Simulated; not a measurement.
# Nb2Ag2Eu2, a composed functional: a self-consistent calculation at fixed positions

Program: an electronic-structure code (development build), plane waves with its own PAW datasets. The cell is a known structure type with other elements put in, at an estimated volume. It was generated, and needn't be a real material.

## Input

Lengths are in Å, energies in eV and positions fractional. Keys for the starting density, mixing and convergence are left out.

```yaml
crystal:
  lattice:
    - [4.558273, 0.0, 0.0]
    - [-2.279137, 3.947584, 0.0]
    - [0.0, 0.0, 7.607091]
  atoms:
    - { symbol: Nb, position: [0.3333, 0.6667, 0.25] }
    - { symbol: Nb, position: [0.6666, 0.3333, 0.75] }
    - { symbol: Ag, position: [0.3333, 0.6667, 0.75] }
    - { symbol: Ag, position: [0.6666, 0.3333, 0.25] }
    - { symbol: Eu, position: [0.0, 0.0, 0.0] }
    - { symbol: Eu, position: [0.0, 0.0, 0.5] }
kpoints:
  mp_grid: { grid: [3, 3, 1], shift: [0, 0, 0] }
magnetization:
  spin_polarized: false
scf:
  occupations: { method: fermi_dirac }
hamiltonian:
  pseudopotentials: { kind: paw }
  xc:
    exchange: pbe
    correlation: pbe
    exx: [{ coeff: 0.218, omega: 0.893 }, { coeff: 0.042 }]
basis:
  ecutwfc: 420
```

## Result

The hybrid ran on the mesh above. Its free energy and density were then corrected to a 5×5×3 mesh, by adding the change that a PBE run showed between the two meshes.

- Free energy: -41811.1589 eV per cell, -6968.5265 eV per atom (its zero depends on the PAW datasets)
- Valence electrons: 98
- k-points at the start of the run: 4
- Spin: not polarised

Electrons near each atom are the smooth valence density's integral over a sphere (radii in Å: Nb 1.40, Ag 1.40, Eu 1.40). The spheres may overlap, only waves up to 11 Å⁻¹ are summed, and the values aren't ionic charges.

| Atom | Electrons |
|---|---|
| Nb 1 | 11.30 |
| Nb 2 | 11.30 |
| Ag 3 | 18.37 |
| Ag 4 | 18.37 |
| Eu 5 | 14.72 |
| Eu 6 | 14.72 |

Long-wave Fourier components of the smooth valence density, as its integral over the cell times exp(-iG·r), in electrons:

| h k l | d, Å | Re | Im |
|---|---|---|---|
| 0 1 0 | 3.948 | 0.03 | 0.00 |
| 0 0 2 | 3.804 | -23.1 | 0.00 |
| 0 1 1 | 3.504 | -10.6 | 0.00 |
| 0 1 -1 | 3.504 | 10.6 | 0.00 |
| 1 0 1 | 3.504 | 10.6 | 0.00 |
| 1 0 -1 | 3.504 | -10.6 | 0.00 |
| 1 -1 1 | 3.504 | -10.6 | 0.00 |
| 1 -1 -1 | 3.504 | 10.6 | 0.00 |
| 0 1 2 | 2.739 | 35.1 | 0.00 |
| 0 1 -2 | 2.739 | 35.1 | 0.00 |
| 1 -1 2 | 2.739 | 35.1 | 0.01 |
| 1 -1 -2 | 2.739 | 35.1 | 0.01 |
| 1 0 2 | 2.739 | 35.1 | 0.01 |
| 1 0 -2 | 2.739 | 35.1 | 0.01 |

This state isn't known to be the ground state.
